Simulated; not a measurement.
# Pd2Ti4, PBE0: a self-consistent calculation at fixed positions

Program: an electronic-structure code (development build), plane waves with its own PAW datasets. The cell is strained, with displaced atoms. It was generated, and needn't be a real material.

## Input

Lengths are in Å, energies in eV and positions fractional. Keys for the starting density, mixing and convergence are left out.

```yaml
crystal:
  lattice:
    - [-1.438879, 1.513653, 5.078183]
    - [3.097829, 0.0093, 0.064778]
    - [0.0186, 6.32226, -0.076543]
  atoms:
    - { symbol: Pd, position: [0.004474, 0.992288, 0.00956] }
    - { symbol: Pd, position: [0.969768, 0.943163, 0.534084] }
    - { symbol: Ti, position: [0.692335, 0.333818, 0.316303] }
    - { symbol: Ti, position: [0.717048, 0.298032, 0.856126] }
    - { symbol: Ti, position: [0.296272, 0.606463, 0.17492] }
    - { symbol: Ti, position: [0.357335, 0.703094, 0.642383] }
kpoints:
  mp_grid: { grid: [2, 4, 2], shift: [0, 0, 0] }
magnetization:
  spin_polarized: false
scf:
  occupations: { method: fermi_dirac }
hamiltonian:
  pseudopotentials: { kind: paw }
  xc: pbe0
basis:
  ecutwfc: 420
```

## Result

The hybrid ran on the mesh above. Its free energy and density were then corrected to a 4×6×3 mesh, by adding the change that a PBE run showed between the two meshes.

- Free energy: -23948.1657 eV per cell, -3991.3610 eV per atom (its zero depends on the PAW datasets)
- Valence electrons: 84
- k-points at the start of the run: 12
- Spin: not polarised

Electrons near each atom are the smooth valence density's integral over a sphere (radii in Å: Pd 1.40, Ti 1.40). The spheres may overlap, only waves up to 11 Å⁻¹ are summed, and the values aren't ionic charges.

| Atom | Electrons |
|---|---|
| Pd 1 | 17.63 |
| Pd 2 | 17.50 |
| Ti 3 | 10.88 |
| Ti 4 | 10.93 |
| Ti 5 | 10.77 |
| Ti 6 | 10.72 |

Long-wave Fourier components of the smooth valence density, as its integral over the cell times exp(-iG·r), in electrons:

| h k l | d, Å | Re | Im |
|---|---|---|---|
| 0 0 1 | 6.082 | 0.75 | -0.05 |
| 1 0 0 | 5.125 | 15.8 | 4.23 |
| 1 0 1 | 4.585 | 1.05 | 1.07 |
| 1 0 -1 | 3.479 | 4.54 | -1.91 |
| 0 0 2 | 3.041 | 10.1 | -6.87 |
| 1 0 2 | 2.999 | 4.28 | -2.71 |
| 0 1 0 | 2.998 | 9.15 | 2.88 |
| 1 -1 0 | 2.930 | 5.56 | 0.66 |
| 0 1 1 | 2.772 | -2.52 | -0.76 |
| 1 -1 1 | 2.731 | -0.93 | 0.55 |
| 2 0 1 | 2.633 | -6.77 | -1.69 |
| 0 1 -1 | 2.613 | 2.07 | -12.4 |
| 2 0 0 | 2.563 | 2.61 | 6.09 |
| 1 -1 -1 | 2.557 | 0.29 | 0.29 |

This state isn't known to be the ground state.
